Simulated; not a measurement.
# CdCrF6, PBE with spin-orbit coupling: a self-consistent calculation at fixed positions

Program: an electronic-structure code (development build), plane waves with its own PAW datasets. The cell matches entry 1525283 of the Crystallography Open Database, at 1.029 times its volume per atom.

## Input

Lengths are in Å, energies in eV and positions fractional. Keys for the starting density, mixing and convergence are left out.

```yaml
crystal:
  lattice:
    - [2.594398, 4.493629, 0.0]
    - [-2.594398, 4.493629, 0.0]
    - [0.0, -2.995753, 4.73621]
  atoms:
    - { symbol: Cd, position: [0.5, 0.5, 0.5] }
    - { symbol: Cr, position: [0.0, 0.0, 0.0], spin: 3, spin_axis: [0.0, -0.53456, 0.84513] }
    - { symbol: F, position: [0.22, 0.63, 0.775] }
    - { symbol: F, position: [0.925, 0.22, 0.775] }
    - { symbol: F, position: [0.63, 0.925, 0.775] }
    - { symbol: F, position: [0.78, 0.37, 0.225] }
    - { symbol: F, position: [0.075, 0.78, 0.225] }
    - { symbol: F, position: [0.37, 0.075, 0.225] }
kpoints:
  mp_grid: { grid: [4, 4, 4], shift: [0.0, 0.0, 0.5] }
magnetization:
  noncollinear: true
  spin_orbit: true
scf:
  occupations: { method: fermi_dirac, width: 0.0461 }
hamiltonian:
  pseudopotentials: { kind: paw_fr }
  xc: pbe
basis:
  ecutwfc: 420
```

## Result

- Free energy: -16487.4823 eV per cell, -2060.9353 eV per atom (its zero depends on the PAW datasets)
- Energy extrapolated to zero smearing: -16487.4551 eV per cell
- Valence electrons: 76
- k-points at the start of the run: 32
- Spin: spinor wavefunctions
- Total spin moment of the cell: about (0.1, -2.0, -0.1) μB

Electrons near each atom are the smooth valence density's integral over a sphere (radii in Å: Cd 1.40, Cr 1.40, F 0.96). The spheres may overlap, only waves up to 11 Å⁻¹ are summed, and the values aren't ionic charges. The spin moments are the program's own, under a smooth weight round each atom that overlaps its neighbours', so an atom can show some of a neighbour's spin and they needn't add up to the total.

| Atom | Electrons | Spin moment (x, y, z), μB |
|---|---|---|
| Cd 1 | 18.52 | 0.00, 0.00, 0.00 |
| Cr 2 | 14.68 | 0.06, -1.79, -0.09 |
| F 3 | 6.69 | 0.00, -0.13, -0.01 |
| F 4 | 6.69 | 0.00, -0.13, -0.01 |
| F 5 | 6.69 | 0.00, -0.13, -0.01 |
| F 6 | 6.69 | 0.00, -0.13, -0.01 |
| F 7 | 6.69 | 0.00, -0.13, -0.01 |
| F 8 | 6.69 | 0.00, -0.13, -0.01 |

Long-wave Fourier components of the smooth valence density, as its integral over the cell times exp(-iG·r), in electrons:

| h k l | d, Å | Re | Im |
|---|---|---|---|
| 0 0 1 | 4.736 | 0.79 | 0.00 |
| 1 1 -1 | 4.285 | -0.17 | 0.00 |
| 0 1 0 | 4.285 | -0.17 | 0.00 |
| 1 0 0 | 4.285 | -0.17 | 0.00 |
| 0 1 -1 | 3.798 | 28.6 | 0.00 |
| 1 0 -1 | 3.798 | 28.6 | 0.00 |
| 1 1 0 | 3.798 | 28.6 | 0.00 |
| 1 1 -2 | 2.787 | 20.0 | 0.00 |
| 0 1 1 | 2.787 | 20.0 | 0.00 |
| 1 0 1 | 2.787 | 20.0 | 0.00 |
| 1 -1 0 | 2.594 | 6.39 | 0.00 |
| 1 2 -1 | 2.594 | 6.39 | 0.00 |
| 2 1 -1 | 2.594 | 6.39 | 0.00 |
| 0 1 -2 | 2.402 | -6.56 | 0.00 |

This state isn't known to be the ground state.
